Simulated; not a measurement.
# Ce4Nd2As2, a composed functional: a self-consistent calculation at fixed positions

Program: an electronic-structure code (development build), plane waves with its own PAW datasets. The cell is a known structure type with other elements put in, at an estimated volume. It was generated, and needn't be a real material.

## Input

Lengths are in Å, energies in eV and positions fractional. Keys for the starting density, mixing and convergence are left out.

```yaml
crystal:
  lattice:
    - [4.876503, 4.08317, 0.0]
    - [4.876503, -4.08317, 0.0]
    - [0.0, 0.0, -6.202424]
  atoms:
    - { symbol: Ce, position: [0.683, 0.963, 0.722] }
    - { symbol: Ce, position: [0.317, 0.037, 0.222] }
    - { symbol: Ce, position: [0.963, 0.683, 0.278] }
    - { symbol: Ce, position: [0.037, 0.317, 0.778] }
    - { symbol: Nd, position: [0.5052, 0.5052, 0.0] }
    - { symbol: Nd, position: [0.4948, 0.4948, 0.5] }
    - { symbol: As, position: [0.2158, 0.7842, 0.75] }
    - { symbol: As, position: [0.7842, 0.2158, 0.25] }
kpoints:
  mp_grid: { grid: [3, 3, 3], shift: [0.0, 0.0, 0.0] }
magnetization:
  spin_polarized: false
scf:
  occupations: { method: fermi_dirac }
  lower_state_search: "off"
hamiltonian:
  pseudopotentials: { kind: paw }
  xc: { exchange: { b88: 0.65, slater: 0.35 }, correlation: vwn5 }
basis:
  ecutwfc: 420
```

## Result

- Free energy: -50665.6942 eV per cell, -6333.2118 eV per atom (its zero depends on the PAW datasets)
- Energy extrapolated to zero smearing: -50664.6911 eV per cell
- Valence electrons: 106
- k-points at the start of the run: 8
- Spin: not polarised

Electrons near each atom are the smooth valence density's integral over a sphere (radii in Å: Ce 1.40, Nd 1.40, As 1.40). The spheres may overlap, only waves up to 11 Å⁻¹ are summed, and the values aren't ionic charges.

| Atom | Electrons |
|---|---|
| Ce 1 | 9.34 |
| Ce 2 | 9.34 |
| Ce 3 | 9.34 |
| Ce 4 | 9.34 |
| Nd 5 | 11.77 |
| Nd 6 | 11.77 |
| As 7 | 14.14 |
| As 8 | 14.14 |

Long-wave Fourier components of the smooth valence density, as its integral over the cell times exp(-iG·r), in electrons:

| h k l | d, Å | Re | Im |
|---|---|---|---|
| 0 1 0 | 6.261 | -6.69 | 0.00 |
| 1 0 0 | 6.261 | -6.69 | 0.00 |
| 1 1 0 | 4.877 | 26.2 | 0.00 |
| 0 1 1 | 4.406 | -14.1 | -2.39 |
| 0 1 -1 | 4.406 | 14.1 | -2.39 |
| 1 0 1 | 4.406 | 14.1 | -2.39 |
| 1 0 -1 | 4.406 | -14.1 | -2.39 |
| 1 -1 0 | 4.083 | -8.85 | 0.00 |
| 1 1 1 | 3.833 | 0.00 | -4.70 |
| 1 1 -1 | 3.833 | 0.00 | -4.70 |
| 1 -1 1 | 3.410 | -12.3 | 0.00 |
| 1 -1 -1 | 3.410 | 12.3 | 0.00 |
| 0 2 0 | 3.131 | -3.04 | 0.00 |
| 2 0 0 | 3.131 | -3.04 | 0.00 |

This state isn't known to be the ground state.
